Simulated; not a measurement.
# ZnSb, PBE: a self-consistent calculation at fixed positions

Program: an electronic-structure code (development build), plane waves with its own PAW datasets. The cell is a crystal's, with a point defect. It was generated, and needn't be a real material.

## Input

Lengths are in Å, energies in eV and positions fractional. Keys for the starting density, mixing and convergence are left out.

```yaml
crystal:
  lattice:
    - [0.016984, 2.71091, 2.700828]
    - [2.703838, 0.028649, 2.689164]
    - [2.723476, 2.718885, 0.00901]
  atoms:
    - { symbol: Zn, position: [0.743997, 0.754764, 0.7462] }
    - { symbol: Sb, position: [0.988121, 0.007272, 0.004952] }
kpoints:
  mp_grid: { grid: [6, 6, 6], shift: [0.5, 0.0, 0.5] }
magnetization:
  spin_polarized: false
scf:
  occupations: { method: fermi_dirac }
  lower_state_search: "off"
hamiltonian:
  pseudopotentials: { kind: paw }
  xc: pbe
basis:
  ecutwfc: 420
```

## Result

- Free energy: -9801.7458 eV per cell, -4900.8729 eV per atom (its zero depends on the PAW datasets)
- Energy extrapolated to zero smearing: -9801.7310 eV per cell
- Valence electrons: 27
- k-points at the start of the run: 108
- Spin: not polarised

Electrons near each atom are the smooth valence density's integral over a sphere (radii in Å: Zn 1.40, Sb 1.40). The spheres may overlap, only waves up to 11 Å⁻¹ are summed, and the values aren't ionic charges.

| Atom | Electrons |
|---|---|
| Zn 1 | 12.16 |
| Sb 2 | 13.57 |

Long-wave Fourier components of the smooth valence density, as its integral over the cell times exp(-iG·r), in electrons:

| h k l | d, Å | Re | Im |
|---|---|---|---|
| 1 1 1 | 3.137 | 9.48 | -8.66 |
| 0 0 1 | 3.123 | 8.96 | 8.33 |
| 1 0 0 | 3.111 | 8.80 | 9.28 |
| 0 1 0 | 3.093 | 9.35 | 8.16 |
| 0 1 1 | 2.705 | 0.18 | -0.58 |
| 1 0 1 | 2.700 | 0.20 | -0.13 |
| 1 1 0 | 2.690 | 0.18 | 0.17 |
| 1 1 2 | 1.924 | 11.6 | 0.16 |
| 2 1 1 | 1.913 | 11.6 | 0.82 |
| 1 0 -1 | 1.909 | 11.5 | 0.67 |
| 1 2 1 | 1.907 | 11.6 | -0.25 |
| 0 1 -1 | 1.899 | 11.5 | -0.40 |
| 1 -1 0 | 1.898 | 11.4 | 1.06 |
| 2 1 2 | 1.637 | 3.95 | 5.36 |

This state isn't known to be the ground state.
